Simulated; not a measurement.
# Cr4O6, a composed functional: a self-consistent calculation at fixed positions

Program: an electronic-structure code (development build), plane waves with its own PAW datasets. The cell is strained, with displaced atoms. It was generated, and needn't be a real material.

## Input

Lengths are in Å, energies in eV and positions fractional. Keys for the starting density, mixing and convergence are left out.

```yaml
crystal:
  lattice:
    - [5.38401957, -0.01587369, -0.04989334]
    - [3.07513984, 4.56720621, 0.03532173]
    - [3.0453447, 1.71852546, 4.21619876]
  atoms:
    - { symbol: Cr, position: [0.10960075, 0.07936849, 0.10616393] }
    - { symbol: Cr, position: [0.39664779, 0.39728185, 0.4045931] }
    - { symbol: Cr, position: [0.90303688, 0.90382305, 0.89368367] }
    - { symbol: Cr, position: [0.59650301, 0.61933468, 0.59190521] }
    - { symbol: O, position: [0.70545401, 0.8048883, 0.23857162] }
    - { symbol: O, position: [0.2630326, 0.69794511, 0.79547251] }
    - { symbol: O, position: [0.78397646, 0.25116318, 0.70405764] }
    - { symbol: O, position: [0.29830882, 0.19723408, 0.75035108] }
    - { symbol: O, position: [0.74830924, 0.29906052, 0.1945477] }
    - { symbol: O, position: [0.19662652, 0.74986304, 0.30640881] }
kpoints:
  mp_grid: { grid: [4, 4, 4], shift: [0.5, 0.0, 0.0] }
magnetization:
  spin_polarized: false
scf:
  occupations: { method: fermi_dirac, width: 0.0605 }
  lower_state_search: "off"
hamiltonian:
  pseudopotentials: { kind: paw }
  xc: { exchange: { rpw86: 0.66, pbe: 0.34 }, correlation: pbesol }
basis:
  ecutwfc: 420
```

## Result

- Free energy: -17006.3298 eV per cell, -1700.6330 eV per atom (its zero depends on the PAW datasets)
- Energy extrapolated to zero smearing: -17006.2827 eV per cell
- Valence electrons: 92
- k-points at the start of the run: 32
- Spin: not polarised

Electrons near each atom are the smooth valence density's integral over a sphere (radii in Å: Cr 1.40, O 0.95). The spheres may overlap, only waves up to 11 Å⁻¹ are summed, and the values aren't ionic charges.

| Atom | Electrons |
|---|---|
| Cr 1 | 17.99 |
| Cr 2 | 17.85 |
| Cr 3 | 17.89 |
| Cr 4 | 17.94 |
| O 5 | 6.36 |
| O 6 | 6.35 |
| O 7 | 6.27 |
| O 8 | 6.33 |
| O 9 | 6.16 |
| O 10 | 6.51 |

Long-wave Fourier components of the smooth valence density, as its integral over the cell times exp(-iG·r), in electrons:

| h k l | d, Å | Re | Im |
|---|---|---|---|
| 1 1 1 | 4.583 | 1.13 | -0.25 |
| 0 0 1 | 4.220 | -0.68 | 0.03 |
| 1 0 0 | 4.216 | -0.94 | -0.83 |
| 0 1 0 | 4.215 | 2.04 | 1.78 |
| 0 1 1 | 3.818 | 22.5 | -0.33 |
| 1 1 0 | 3.702 | 22.0 | 0.42 |
| 1 0 1 | 3.658 | 21.3 | -0.06 |
| 1 2 1 | 2.741 | -35.8 | 0.19 |
| 1 1 2 | 2.726 | -35.6 | 0.12 |
| 2 1 1 | 2.681 | -35.9 | -0.67 |
| 1 0 -1 | 2.581 | 25.1 | 1.02 |
| 1 -1 0 | 2.564 | 24.9 | -0.50 |
| 0 1 -1 | 2.529 | 24.8 | -0.23 |
| 1 2 2 | 2.382 | -0.66 | -1.88 |

This state isn't known to be the ground state.
